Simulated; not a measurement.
# YB2Co3CdHo, a composed functional: a self-consistent calculation at fixed positions

Program: an electronic-structure code (development build), plane waves with its own PAW datasets. The cell is a stack of two films. It was generated, and needn't be a real material.

## Input

Lengths are in Å, energies in eV and positions fractional. Keys for the starting density, mixing and convergence are left out.

```yaml
crystal:
  lattice:
    - [3.34914, 0.000653, 0.040614]
    - [-0.000882, -4.549059, -0.062696]
    - [0.107959, 0.123307, 8.81423]
  atoms:
    - { symbol: "Y", position: [0.266838, 0.404095, 0.093014] }
    - { symbol: B, position: [0.332413, 0.422073, 0.432833] }
    - { symbol: B, position: [0.316277, 0.935551, 0.257665] }
    - { symbol: Co, position: [0.808601, 0.921585, 0.094661] }
    - { symbol: Co, position: [0.818707, 0.720307, 0.335432] }
    - { symbol: Co, position: [0.786888, 0.19573, 0.335733] }
    - { symbol: Cd, position: [0.610491, 0.717648, 0.867175] }
    - { symbol: Ho, position: [0.142968, 0.291225, 0.655642] }
kpoints:
  mp_grid: { grid: [5, 4, 2], shift: [0.5, 0.5, 0.0] }
magnetization:
  spin_polarized: false
scf:
  occupations: { method: fermi_dirac }
  lower_state_search: "off"
hamiltonian:
  pseudopotentials: { kind: paw }
  xc: { exchange: b88, correlation: lyp }
basis:
  ecutwfc: 420
```

## Result

- Free energy: -39184.4521 eV per cell, -4898.0565 eV per atom (its zero depends on the PAW datasets)
- Energy extrapolated to zero smearing: -39184.0262 eV per cell
- Valence electrons: 109
- k-points at the start of the run: 20
- Spin: not polarised

Electrons near each atom are the smooth valence density's integral over a sphere (radii in Å: Y 1.40, B 1.15, Co 1.39, Cd 1.40, Ho 1.40). The spheres may overlap, only waves up to 11 Å⁻¹ are summed, and the values aren't ionic charges.

| Atom | Electrons |
|---|---|
| Y 1 | 9.10 |
| B 2 | 2.83 |
| B 3 | 2.96 |
| Co 4 | 17.10 |
| Co 5 | 17.15 |
| Co 6 | 17.32 |
| Cd 7 | 19.03 |
| Ho 8 | 19.11 |

Long-wave Fourier components of the smooth valence density, as its integral over the cell times exp(-iG·r), in electrons:

| h k l | d, Å | Re | Im |
|---|---|---|---|
| 0 0 1 | 8.810 | 4.13 | -16.3 |
| 0 1 0 | 4.548 | 1.28 | 3.06 |
| 0 0 2 | 4.405 | -14.0 | 7.92 |
| 0 1 -1 | 4.088 | 2.43 | 34.7 |
| 0 1 1 | 3.996 | 10.1 | 9.28 |
| 1 0 0 | 3.348 | 9.23 | 26.5 |
| 0 1 -2 | 3.209 | 24.5 | 8.36 |
| 1 0 1 | 3.156 | 13.0 | -2.91 |
| 0 1 2 | 3.121 | -22.1 | -1.48 |
| 1 0 -1 | 3.105 | -37.3 | 15.6 |
| 0 0 3 | 2.937 | 23.3 | -7.60 |
| 1 0 2 | 2.697 | -34.1 | -19.1 |
| 1 1 0 | 2.696 | -20.7 | 4.03 |
| 1 -1 0 | 2.696 | 29.1 | 28.5 |

This state isn't known to be the ground state.
